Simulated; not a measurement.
# FeNLi, PBE with spin-orbit coupling: a self-consistent calculation at fixed positions

Program: an electronic-structure code (development build), plane waves with its own PAW datasets. The cell is a known structure type with other elements put in, at an estimated volume. It was generated, and needn't be a real material.

## Input

Lengths are in Å, energies in eV and positions fractional. Keys for the starting density, mixing and convergence are left out.

```yaml
crystal:
  lattice:
    - [1.9042434, 3.29824288, 0.0]
    - [-1.9042434, 3.29824288, 0.0]
    - [0.0, 0.0, 3.58755822]
  atoms:
    - { symbol: Fe, position: [0.6667, 0.6666, 0.0], spin: 4, spin_axis: [0.95573, -0.08807, -0.28077] }
    - { symbol: "N", position: [0.6667, 0.6666, 0.5] }
    - { symbol: Li, position: [0.0, 0.0, 0.5] }
kpoints:
  mp_grid: { grid: [6, 6, 5], shift: [0.0, 0.0, 0.5] }
magnetization:
  noncollinear: true
  spin_orbit: true
scf:
  occupations: { method: fermi_dirac }
hamiltonian:
  pseudopotentials: { kind: paw_fr }
  xc: pbe
basis:
  ecutwfc: 420
```

## Result

- Free energy: -5069.0758 eV per cell, -1689.6919 eV per atom (its zero depends on the PAW datasets)
- Energy extrapolated to zero smearing: -5069.0242 eV per cell
- Valence electrons: 24
- k-points at the start of the run: 180
- Spin: spinor wavefunctions
- Total spin moment of the cell: about (-0.1, 0.0, -2.1) μB

Electrons near each atom are the smooth valence density's integral over a sphere (radii in Å: Fe 1.40, N 1.02, Li 1.40). The spheres may overlap, only waves up to 11 Å⁻¹ are summed, and the values aren't ionic charges. The spin moments are the program's own, under a smooth weight round each atom that overlaps its neighbours', so an atom can show some of a neighbour's spin and they needn't add up to the total.

| Atom | Electrons | Spin moment (x, y, z), μB |
|---|---|---|
| Fe 1 | 16.12 | -0.10, 0.01, -2.00 |
| N 2 | 4.89 | -0.01, 0.00, -0.20 |
| Li 3 | 2.87 | 0.00, 0.00, 0.01 |

Long-wave Fourier components of the smooth valence density, as its integral over the cell times exp(-iG·r), in electrons:

| h k l | d, Å | Re | Im |
|---|---|---|---|
| 0 0 1 | 3.588 | 6.48 | 0.00 |
| 0 1 0 | 3.298 | -5.84 | 13.5 |
| 1 0 0 | 3.298 | -5.84 | 13.5 |
| 1 1 0 | 3.298 | -5.83 | -13.5 |
| 0 1 1 | 2.428 | -5.22 | 6.20 |
| 0 1 -1 | 2.428 | -5.22 | 6.20 |
| 1 0 1 | 2.428 | -5.22 | 6.20 |
| 1 0 -1 | 2.428 | -5.22 | 6.20 |
| 1 1 1 | 2.428 | -5.22 | -6.20 |
| 1 1 -1 | 2.428 | -5.22 | -6.20 |
| 1 -1 0 | 1.904 | 11.3 | -0.01 |
| 1 2 0 | 1.904 | 11.4 | 0.01 |
| 2 1 0 | 1.904 | 11.3 | 0.00 |
| 0 0 2 | 1.794 | 10.4 | 0.00 |

This state isn't known to be the ground state.
